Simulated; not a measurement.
# Li2N2Pb6, a composed functional: a self-consistent calculation at fixed positions

Program: an electronic-structure code (development build), plane waves with its own PAW datasets. The cell is a known structure type with other elements put in, at an estimated volume. It was generated, and needn't be a real material.

## Input

Lengths are in Å, energies in eV and positions fractional. Keys for the starting density, mixing and convergence are left out.

```yaml
crystal:
  lattice:
    - [2.639876, -5.922315, 0.0]
    - [0.0, 3.549518, -5.426208]
    - [7.96301, 0.0, 0.0]
  atoms:
    - { symbol: Li, position: [0.0, 0.0, 0.0] }
    - { symbol: Li, position: [0.0, 0.5, 0.5] }
    - { symbol: "N", position: [0.5, 0.75, 0.75] }
    - { symbol: "N", position: [0.5, 0.25, 0.25] }
    - { symbol: Pb, position: [0.986, 0.75, 0.75] }
    - { symbol: Pb, position: [0.5, 0.236, 0.75] }
    - { symbol: Pb, position: [0.014, 0.264, 0.75] }
    - { symbol: Pb, position: [0.014, 0.25, 0.25] }
    - { symbol: Pb, position: [0.5, 0.764, 0.25] }
    - { symbol: Pb, position: [0.986, 0.736, 0.25] }
kpoints:
  mp_grid: { grid: [4, 4, 3], shift: [0.5, 0.0, 0.5] }
magnetization:
  spin_polarized: false
scf:
  occupations: { method: fermi_dirac }
  lower_state_search: "off"
hamiltonian:
  pseudopotentials: { kind: paw }
  xc: { exchange: r2scan, correlation: pbe }
basis:
  ecutwfc: 500
```

## Result

- Free energy: -72681.6629 eV per cell, -7268.1663 eV per atom (its zero depends on the PAW datasets)
- Energy extrapolated to zero smearing: -72681.5460 eV per cell
- Valence electrons: 100
- k-points at the start of the run: 16
- Spin: not polarised

Electrons near each atom are the smooth valence density's integral over a sphere (radii in Å: Li 1.40, N 1.02, Pb 1.40). The spheres may overlap, only waves up to 11 Å⁻¹ are summed, and the values aren't ionic charges.

| Atom | Electrons |
|---|---|
| Li 1 | 3.39 |
| Li 2 | 3.39 |
| N 3 | 4.23 |
| N 4 | 4.23 |
| Pb 5 | 11.95 |
| Pb 6 | 11.96 |
| Pb 7 | 11.95 |
| Pb 8 | 11.95 |
| Pb 9 | 11.96 |
| Pb 10 | 11.95 |

Long-wave Fourier components of the smooth valence density, as its integral over the cell times exp(-iG·r), in electrons:

| h k l | d, Å | Re | Im |
|---|---|---|---|
| 0 1 1 | 4.956 | 17.2 | 0.00 |
| 1 -1 1 | 4.956 | 17.2 | 0.00 |
| 1 0 0 | 4.956 | 17.2 | 0.00 |
| 1 0 2 | 3.843 | -5.83 | 0.00 |
| 0 1 -1 | 3.843 | -5.86 | 0.00 |
| 1 -1 -1 | 3.843 | -5.86 | 0.00 |
| 0 0 2 | 3.514 | -55.1 | 0.00 |
| 1 -2 0 | 3.242 | -4.92 | 0.00 |
| 2 -1 1 | 3.242 | -4.91 | 0.00 |
| 1 1 1 | 3.242 | -4.91 | 0.00 |
| 1 1 2 | 2.944 | 5.10 | 0.00 |
| 2 -1 2 | 2.944 | -5.10 | 0.00 |
| 1 -2 1 | 2.944 | 5.10 | 0.00 |
| 1 -2 -1 | 2.944 | -5.10 | 0.00 |

This state isn't known to be the ground state.
